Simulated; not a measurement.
# Ce2Os2Si2, r2SCAN0: a self-consistent calculation at fixed positions

Program: an electronic-structure code (development build), plane waves with its own PAW datasets. The cell is a known structure type with other elements put in, at an estimated volume. It was generated, and needn't be a real material.

## Input

Lengths are in Å, energies in eV and positions fractional. Keys for the starting density, mixing and convergence are left out.

```yaml
crystal:
  lattice:
    - [4.455271, 0.0, 0.0]
    - [-2.227635, 3.858379, 0.0]
    - [0.0, 0.0, 7.195918]
  atoms:
    - { symbol: Ce, position: [0.0, 0.0, 0.5] }
    - { symbol: Os, position: [0.6667, 0.3333, 0.2158] }
    - { symbol: Os, position: [0.6666, 0.3333, 0.7842] }
    - { symbol: Ce, position: [0.0, 0.0, 0.0] }
    - { symbol: Si, position: [0.3333, 0.6667, 0.297] }
    - { symbol: Si, position: [0.3334, 0.6667, 0.703] }
kpoints:
  mp_grid: { grid: [3, 3, 2], shift: [0, 0, 0] }
magnetization:
  spin_polarized: false
scf:
  occupations: { method: fermi_dirac }
hamiltonian:
  pseudopotentials: { kind: paw }
  xc: r2scan0
basis:
  ecutwfc: 500
```

## Result

The hybrid ran on the mesh above. Its free energy and density were then corrected to a 5×5×3 mesh, by adding the change that an r2SCAN run showed between the two meshes.

- Free energy: -37242.9703 eV per cell, -6207.1617 eV per atom (its zero depends on the PAW datasets)
- Valence electrons: 64
- k-points at the start of the run: 8
- Spin: not polarised

Electrons near each atom are the smooth valence density's integral over a sphere (radii in Å: Ce 1.40, Os 1.40, Si 1.40). The spheres may overlap, only waves up to 11 Å⁻¹ are summed, and the values aren't ionic charges.

| Atom | Electrons |
|---|---|
| Ce 1 | 9.26 |
| Os 2 | 14.79 |
| Os 3 | 14.79 |
| Ce 4 | 9.29 |
| Si 5 | 3.37 |
| Si 6 | 3.37 |

Long-wave Fourier components of the smooth valence density, as its integral over the cell times exp(-iG·r), in electrons:

| h k l | d, Å | Re | Im |
|---|---|---|---|
| 0 0 1 | 7.196 | 4.30 | 0.00 |
| 0 1 0 | 3.858 | -0.37 | -16.4 |
| 1 0 0 | 3.858 | -0.38 | 16.4 |
| 1 -1 0 | 3.858 | -0.38 | -16.4 |
| 0 0 2 | 3.598 | -10.5 | 0.00 |
| 0 1 1 | 3.400 | -1.73 | -4.53 |
| 0 1 -1 | 3.400 | -1.73 | -4.53 |
| 1 0 1 | 3.400 | -1.73 | 4.53 |
| 1 0 -1 | 3.400 | -1.73 | 4.54 |
| 1 -1 1 | 3.400 | -1.73 | -4.53 |
| 1 -1 -1 | 3.400 | -1.73 | -4.54 |
| 0 1 2 | 2.631 | 14.3 | 11.3 |
| 0 1 -2 | 2.631 | 14.3 | 11.3 |
| 1 0 2 | 2.631 | 14.3 | -11.3 |

This state isn't known to be the ground state.
